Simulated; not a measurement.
# F2Se2Ho2, r2SCAN: a self-consistent calculation at fixed positions

Program: an electronic-structure code (development build), plane waves with its own PAW datasets. The cell is a known structure type with other elements put in, then strained and with its atoms displaced. It was generated, and needn't be a real material.

## Input

Lengths are in Å, energies in eV and positions fractional. Keys for the starting density, mixing and convergence are left out.

```yaml
crystal:
  lattice:
    - [3.771566, -0.066796, 0.039154]
    - [-0.066796, 3.98362, -0.037338]
    - [0.07092, -0.06763, 6.967348]
  atoms:
    - { symbol: F, position: [0.75879, 0.214644, 0.958741] }
    - { symbol: F, position: [0.229757, 0.796703, 0.007709] }
    - { symbol: Se, position: [0.219788, 0.257308, 0.640722] }
    - { symbol: Se, position: [0.647718, 0.745689, 0.371115] }
    - { symbol: Ho, position: [0.257079, 0.301651, 0.229406], spin: 4.0 }
    - { symbol: Ho, position: [0.792291, 0.725457, 0.772863], spin: -4.0 }
kpoints:
  mp_grid: { grid: [5, 5, 3], shift: [0.5, 0.5, 0.0] }
magnetization:
  spin_polarized: true
scf:
  occupations: { method: cold, width: 0.0885 }
hamiltonian:
  pseudopotentials: { kind: paw }
  xc: r2scan
basis:
  ecutwfc: 500
```

## Result

- Free energy: -35251.1615 eV per cell, -5875.1936 eV per atom (its zero depends on the PAW datasets)
- Energy extrapolated to zero smearing: -35251.1615 eV per cell
- Valence electrons: 88
- k-points at the start of the run: 38
- Spin: collinear
- Total spin moment of the cell: about 0.0 μB

Electrons near each atom are the smooth valence density's integral over a sphere (radii in Å: F 0.96, Se 1.40, Ho 1.40). The spheres may overlap, only waves up to 11 Å⁻¹ are summed, and the values aren't ionic charges. The spin moments are the program's own, from other spheres that don't overlap.

| Atom | Electrons | Spin moment, μB |
|---|---|---|
| F 1 | 6.75 | 0.00 |
| F 2 | 6.75 | 0.00 |
| Se 3 | 15.33 | 0.00 |
| Se 4 | 15.34 | 0.00 |
| Ho 5 | 18.77 | 3.90 |
| Ho 6 | 18.77 | -3.91 |

Long-wave Fourier components of the smooth valence density, as the integral over the cell of the density times exp(-iG·r), in electrons:

| h k l | d, Å | Re | Im |
|---|---|---|---|
| 0 0 1 | 6.965 | -1.35 | 2.11 |
| 0 1 0 | 3.981 | -5.25 | 0.51 |
| 1 0 0 | 3.769 | -0.66 | -2.75 |
| 0 1 -1 | 3.484 | 11.1 | -2.76 |
| 0 0 2 | 3.483 | -20.4 | 2.97 |
| 0 1 1 | 3.429 | -5.68 | 2.17 |
| 1 0 1 | 3.343 | -9.02 | 12.1 |
| 1 0 -1 | 3.288 | 18.7 | -10.4 |
| 1 -1 0 | 2.785 | 32.6 | 6.09 |
| 1 1 0 | 2.692 | -31.6 | -1.91 |
| 0 1 -2 | 2.646 | 31.4 | 0.57 |
| 1 -1 1 | 2.611 | -7.89 | -6.51 |
| 0 1 2 | 2.598 | -14.8 | 2.60 |
| 1 0 2 | 2.584 | -28.3 | -5.28 |

This state isn't known to be the ground state. An open f shell has many self-consistent states, and a run often ends in a higher one.
